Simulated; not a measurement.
# In16O24, r2SCAN: a self-consistent calculation at fixed positions

Program: an electronic-structure code (development build), plane waves with its own PAW datasets. The cell is a slab in vacuum. It was generated, and needn't be a real material.

## Input

Lengths are in Å, energies in eV and positions fractional. Keys for the starting density, mixing and convergence are left out.

```yaml
crystal:
  lattice:
    - [5.428329, 0.0, 0.0]
    - [-2.718271, 5.086521, 0.0]
    - [0.0, 0.0, 34.4217393]
  atoms:
    - { symbol: In, position: [0.734197, 0.964709, 0.75306303] }
    - { symbol: In, position: [0.684748, 0.81303, 0.3696124] }
    - { symbol: In, position: [0.059121, 0.52968, 0.49805327] }
    - { symbol: In, position: [0.386967, 0.275107, 0.63078278] }
    - { symbol: In, position: [0.44367, 0.230131, 0.3398141] }
    - { symbol: In, position: [0.788333, 0.911904, 0.47383804] }
    - { symbol: In, position: [0.129405, 0.679087, 0.60109678] }
    - { symbol: In, position: [0.407368, 0.398676, 0.73710334] }
    - { symbol: In, position: [0.739276, 0.820198, 0.27822054] }
    - { symbol: In, position: [0.094436, 0.571646, 0.40555443] }
    - { symbol: In, position: [0.442825, 0.313949, 0.54104169] }
    - { symbol: In, position: [0.748504, 0.037021, 0.66277647] }
    - { symbol: In, position: [0.034491, 0.418402, 0.31127056] }
    - { symbol: In, position: [0.388435, 0.176853, 0.434266] }
    - { symbol: In, position: [0.723264, 0.868614, 0.56391942] }
    - { symbol: In, position: [0.044047, 0.635034, 0.69818992] }
    - { symbol: O, position: [0.033973, 0.683451, 0.26784644] }
    - { symbol: O, position: [0.416211, 0.394682, 0.39563461] }
    - { symbol: O, position: [0.694453, 0.152486, 0.52706123] }
    - { symbol: O, position: [0.041811, 0.906851, 0.6592765] }
    - { symbol: O, position: [0.823229, 0.4812, 0.3584412] }
    - { symbol: O, position: [0.180882, 0.197886, 0.48320141] }
    - { symbol: O, position: [0.552826, 0.936168, 0.61446591] }
    - { symbol: O, position: [0.868417, 0.677898, 0.74601074] }
    - { symbol: O, position: [0.458135, 0.559851, 0.3216075] }
    - { symbol: O, position: [0.803273, 0.321097, 0.44747301] }
    - { symbol: O, position: [0.140408, 0.021377, 0.57935897] }
    - { symbol: O, position: [0.469218, 0.731586, 0.70806245] }
    - { symbol: O, position: [0.110384, 0.231507, 0.24693697] }
    - { symbol: O, position: [0.372727, 0.902259, 0.38243352] }
    - { symbol: O, position: [0.774473, 0.661024, 0.51396146] }
    - { symbol: O, position: [0.099257, 0.359454, 0.64090778] }
    - { symbol: O, position: [0.623531, 0.12836, 0.29275491] }
    - { symbol: O, position: [0.934211, 0.850783, 0.42073476] }
    - { symbol: O, position: [0.273395, 0.563515, 0.54602608] }
    - { symbol: O, position: [0.587941, 0.317187, 0.67991408] }
    - { symbol: O, position: [0.032426, 0.077692, 0.33100296] }
    - { symbol: O, position: [0.354112, 0.799058, 0.45834698] }
    - { symbol: O, position: [0.694172, 0.503786, 0.58853235] }
    - { symbol: O, position: [0.991274, 0.215193, 0.71853281] }
kpoints:
  mp_grid: { grid: [4, 4, 1], shift: [0.0, 0.0, 0.0] }
magnetization:
  spin_polarized: false
scf:
  occupations: { method: cold, width: 0.155 }
  lower_state_search: "off"
hamiltonian:
  pseudopotentials: { kind: paw }
  xc: r2scan
efield:
  axis: 3
  dipole_correction: true
  amplitude: -0.076
basis:
  ecutwfc: 500
```

## Result

- Free energy: -103425.7201 eV per cell, -2585.6430 eV per atom (its zero depends on the PAW datasets)
- Energy extrapolated to zero smearing: -103425.7410 eV per cell
- Valence electrons: 352
- k-points at the start of the run: 10
- Spin: not polarised

Electrons near each atom are the smooth valence density's integral over a sphere (radii in Å: In 1.40, O 0.95). The spheres may overlap, only waves up to 11 Å⁻¹ are summed, and the values aren't ionic charges.

| Atom | Electrons |
|---|---|
| In 1 | 11.86 |
| In 2 | 11.58 |
| In 3 | 11.73 |
| In 4 | 12.01 |
| In 5 | 12.11 |
| In 6 | 11.81 |
| In 7 | 11.57 |
| In 8 | 11.50 |
| In 9 | 11.29 |
| In 10 | 11.77 |
| In 11 | 11.84 |
| In 12 | 11.91 |
| In 13 | 11.76 |
| In 14 | 12.17 |
| In 15 | 11.72 |
| In 16 | 11.65 |
| O 17 | 5.47 |
| O 18 | 5.86 |
| O 19 | 5.71 |
| O 20 | 5.74 |
| O 21 | 5.81 |
| O 22 | 5.77 |
| O 23 | 5.82 |
| O 24 | 5.70 |
| O 25 | 5.84 |
| O 26 | 5.74 |
| O 27 | 5.78 |
| O 28 | 5.77 |
| O 29 | 5.24 |
| O 30 | 5.80 |
| O 31 | 5.83 |
| O 32 | 5.82 |
| O 33 | 5.62 |
| O 34 | 5.74 |
| O 35 | 5.80 |
| O 36 | 5.73 |
| O 37 | 5.76 |
| O 38 | 5.71 |
| O 39 | 5.78 |
| O 40 | 5.80 |

Long-wave Fourier components of the smooth valence density, as its integral over the cell times exp(-iG·r), in electrons:

| h k l | d, Å | Re | Im |
|---|---|---|---|
| 0 0 1 | 34.422 | -215 | 13.1 |
| 0 0 2 | 17.211 | -12.5 | 2.45 |
| 0 0 3 | 11.474 | 68.4 | -14.4 |
| 0 0 4 | 8.605 | 9.69 | -3.68 |
| 0 0 5 | 6.884 | -34.0 | 17.4 |
| 0 0 6 | 5.737 | -11.3 | -0.26 |
| 0 1 0 | 5.087 | -5.19 | 0.95 |
| 0 1 1 | 5.032 | 1.42 | 3.29 |
| 0 1 -1 | 5.032 | 6.80 | -4.11 |
| 0 0 7 | 4.917 | 20.7 | -15.1 |
| 0 1 2 | 4.878 | -0.66 | -2.95 |
| 0 1 -2 | 4.878 | 0.57 | 6.89 |
| 1 -1 0 | 4.791 | 17.5 | 10.5 |
| 1 0 0 | 4.788 | 5.36 | 14.2 |

This state isn't known to be the ground state.
